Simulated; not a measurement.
# Te4MoZr, LDA: a self-consistent calculation at fixed positions

Program: an electronic-structure code (development build), plane waves with its own PAW datasets. The cell is a known structure type with other elements put in, at an estimated volume. It was generated, and needn't be a real material.

## Input

Lengths are in Å, energies in eV and positions fractional. Keys for the starting density, mixing and convergence are left out.

```yaml
crystal:
  lattice:
    - [6.57633, 0.0, 0.0]
    - [0.0, 3.955501, 0.0]
    - [0.0, 0.0, 6.684138]
  atoms:
    - { symbol: Te, position: [0.25, 0.0, 0.33] }
    - { symbol: Te, position: [0.75, 0.0, 0.67] }
    - { symbol: Mo, position: [0.0, 0.0, 0.0] }
    - { symbol: Te, position: [0.25, 0.5, 0.83] }
    - { symbol: Te, position: [0.75, 0.5, 0.17] }
    - { symbol: Zr, position: [0.0, 0.5, 0.5] }
kpoints:
  mp_grid: { grid: [3, 5, 3], shift: [0.0, 0.0, 0.5] }
magnetization:
  spin_polarized: false
scf:
  occupations: { method: gaussian, width: 0.0166 }
  lower_state_search: "off"
hamiltonian:
  pseudopotentials: { kind: paw }
  xc: lda
basis:
  ecutwfc: 420
```

## Result

- Free energy: -36231.1225 eV per cell, -6038.5204 eV per atom (its zero depends on the PAW datasets)
- Energy extrapolated to zero smearing: -36231.1224 eV per cell
- Valence electrons: 90
- k-points at the start of the run: 15
- Spin: not polarised

Electrons near each atom are the smooth valence density's integral over a sphere (radii in Å: Te 1.40, Mo 1.40, Zr 1.40). The spheres may overlap, only waves up to 11 Å⁻¹ are summed, and the values aren't ionic charges.

| Atom | Electrons |
|---|---|
| Te 1 | 14.22 |
| Te 2 | 14.22 |
| Mo 3 | 12.48 |
| Te 4 | 14.17 |
| Te 5 | 14.17 |
| Zr 6 | 10.16 |

Long-wave Fourier components of the smooth valence density, as its integral over the cell times exp(-iG·r), in electrons:

| h k l | d, Å | Re | Im |
|---|---|---|---|
| 0 0 1 | 6.684 | 2.08 | 0.00 |
| 1 0 0 | 6.576 | 22.2 | 0.00 |
| 1 0 1 | 4.688 | 2.02 | 0.00 |
| 1 0 -1 | 4.688 | 2.07 | 0.00 |
| 0 1 0 | 3.955 | 2.07 | 0.00 |
| 0 1 1 | 3.404 | -4.61 | 0.00 |
| 0 1 -1 | 3.404 | -4.61 | 0.00 |
| 1 1 0 | 3.390 | 1.94 | 0.00 |
| 1 -1 0 | 3.390 | 1.94 | 0.00 |
| 0 0 2 | 3.342 | -6.80 | 0.00 |
| 2 0 0 | 3.288 | -25.7 | 0.00 |
| 1 1 1 | 3.023 | -19.5 | 0.00 |
| 1 1 -1 | 3.023 | 46.8 | 0.00 |
| 1 -1 1 | 3.023 | -19.5 | 0.00 |

This state isn't known to be the ground state.
